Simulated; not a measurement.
# MnSbIr, PBE with spin-orbit coupling: a self-consistent calculation at fixed positions

Program: an electronic-structure code (development build), plane waves with its own PAW datasets. The cell is a known structure type with other elements put in, at an estimated volume. It was generated, and needn't be a real material.

## Input

Lengths are in Å, energies in eV and positions fractional. Keys for the starting density, mixing and convergence are left out.

```yaml
crystal:
  lattice:
    - [0.0, 3.152713, 3.152713]
    - [3.152713, 0.0, 3.152713]
    - [3.152713, 3.152713, 0.0]
  atoms:
    - { symbol: Mn, position: [0.0, 0.0, 0.0] }
    - { symbol: Sb, position: [0.25, 0.25, 0.25] }
    - { symbol: Ir, position: [0.5, 0.5, 0.5] }
kpoints:
  mp_grid: { grid: [5, 5, 5], shift: [0.0, 0.0, 0.0] }
magnetization:
  noncollinear: true
  spin_orbit: true
scf:
  occupations: { method: fermi_dirac, width: 0.036 }
hamiltonian:
  pseudopotentials: { kind: paw_fr }
  xc: pbe
basis:
  ecutwfc: 420
```

## Result

- Free energy: -22350.8191 eV per cell, -7450.2730 eV per atom (its zero depends on the PAW datasets)
- Energy extrapolated to zero smearing: -22350.8043 eV per cell
- Valence electrons: 47
- k-points at the start of the run: 10
- Spin: spinor wavefunctions, with every site's spin moment under 0.01 μB

Electrons near each atom are the smooth valence density's integral over a sphere (radii in Å: Mn 1.40, Sb 1.40, Ir 1.40). The spheres may overlap, only waves up to 11 Å⁻¹ are summed, and the values aren't ionic charges.

| Atom | Electrons |
|---|---|
| Mn 1 | 14.19 |
| Sb 2 | 13.29 |
| Ir 3 | 15.78 |

Long-wave Fourier components of the smooth valence density, as its integral over the cell times exp(-iG·r), in electrons:

| h k l | d, Å | Re | Im |
|---|---|---|---|
| 0 0 1 | 3.640 | -0.18 | -10.2 |
| 0 1 0 | 3.640 | -0.18 | -10.2 |
| 1 0 0 | 3.640 | -0.18 | -10.2 |
| 1 1 1 | 3.640 | -0.18 | 10.2 |
| 0 1 1 | 3.153 | 11.8 | 0.00 |
| 1 0 1 | 3.153 | 11.8 | 0.00 |
| 1 1 0 | 3.153 | 11.8 | 0.00 |
| 0 1 -1 | 2.229 | 21.8 | 0.00 |
| 1 0 -1 | 2.229 | 21.8 | 0.00 |
| 1 1 2 | 2.229 | 21.8 | 0.00 |
| 1 2 1 | 2.229 | 21.8 | 0.00 |
| 1 -1 0 | 2.229 | 21.8 | 0.00 |
| 2 1 1 | 2.229 | 21.8 | 0.00 |
| 0 1 2 | 1.901 | 1.98 | 5.41 |

A later search on this cell and these settings reached a state 436 meV per atom lower, so the state above isn't the ground state.
